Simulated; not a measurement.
# Ga12Y2, r2SCAN: a self-consistent calculation at fixed positions

Program: an electronic-structure code (development build), plane waves with its own PAW datasets. The cell is disordered. It was generated, and needn't be a real material.

## Input

Lengths are in Å, energies in eV and positions fractional. Keys for the starting density, mixing and convergence are left out.

```yaml
crystal:
  lattice:
    - [5.662235, -0.941666, 1.01974]
    - [0.359087, 7.375456, -1.096912]
    - [0.825524, 0.124927, 6.737796]
  atoms:
    - { symbol: Ga, position: [0.776762, 0.043236, 0.735315] }
    - { symbol: Ga, position: [0.676985, 0.401857, 0.682653] }
    - { symbol: Ga, position: [0.831634, 0.195746, 0.110543] }
    - { symbol: Ga, position: [0.356776, 0.155598, 0.885681] }
    - { symbol: Ga, position: [0.827182, 0.511771, 0.3143] }
    - { symbol: Ga, position: [0.126511, 0.298841, 0.68418] }
    - { symbol: Ga, position: [0.172659, 0.891195, 0.690882] }
    - { symbol: Ga, position: [0.538611, 0.410201, 0.087603] }
    - { symbol: Ga, position: [0.214317, 0.572367, 0.933041] }
    - { symbol: Ga, position: [0.49056, 0.668111, 0.581157] }
    - { symbol: Ga, position: [0.260992, 0.643912, 0.303341] }
    - { symbol: Ga, position: [0.578655, 0.015914, 0.44265] }
    - { symbol: "Y", position: [0.756165, 0.787397, 0.046991] }
    - { symbol: "Y", position: [0.135057, 0.03132, 0.311041] }
kpoints:
  mp_grid: { grid: [3, 3, 3], shift: [0.0, 0.5, 0.0] }
magnetization:
  spin_polarized: false
scf:
  occupations: { method: fermi_dirac }
  lower_state_search: "off"
hamiltonian:
  pseudopotentials: { kind: paw }
  xc: r2scan
basis:
  ecutwfc: 500
```

## Result

- Free energy: -53203.0019 eV per cell, -3800.2144 eV per atom (its zero depends on the PAW datasets)
- Energy extrapolated to zero smearing: -53202.9003 eV per cell
- Valence electrons: 178
- k-points at the start of the run: 14
- Spin: not polarised

Electrons near each atom are the smooth valence density's integral over a sphere (radii in Å: Ga 1.40, Y 1.40). The spheres may overlap, only waves up to 11 Å⁻¹ are summed, and the values aren't ionic charges.

| Atom | Electrons |
|---|---|
| Ga 1 | 12.21 |
| Ga 2 | 12.01 |
| Ga 3 | 12.09 |
| Ga 4 | 12.25 |
| Ga 5 | 12.17 |
| Ga 6 | 12.07 |
| Ga 7 | 12.21 |
| Ga 8 | 12.24 |
| Ga 9 | 12.02 |
| Ga 10 | 12.14 |
| Ga 11 | 12.18 |
| Ga 12 | 12.13 |
| Y 13 | 8.88 |
| Y 14 | 8.87 |

Long-wave Fourier components of the smooth valence density, as its integral over the cell times exp(-iG·r), in electrons:

| h k l | d, Å | Re | Im |
|---|---|---|---|
| 0 1 0 | 7.366 | -4.75 | -9.63 |
| 0 0 1 | 6.476 | -0.83 | 11.8 |
| 1 0 0 | 5.548 | -10.9 | 1.39 |
| 0 1 -1 | 5.086 | -19.9 | -26.1 |
| 1 0 1 | 4.943 | 16.0 | -2.78 |
| 1 -1 0 | 4.683 | -7.26 | 5.66 |
| 0 1 1 | 4.668 | 2.18 | -1.30 |
| 1 -1 1 | 4.453 | 6.40 | 4.93 |
| 1 1 0 | 4.217 | 23.3 | -1.93 |
| 1 1 1 | 3.826 | -0.23 | 20.2 |
| 1 0 -1 | 3.734 | -7.01 | 1.45 |
| 0 2 0 | 3.683 | 17.2 | -16.0 |
| 1 -1 -1 | 3.362 | 13.0 | -14.2 |
| 0 2 -1 | 3.327 | 2.04 | 3.56 |

This state isn't known to be the ground state.
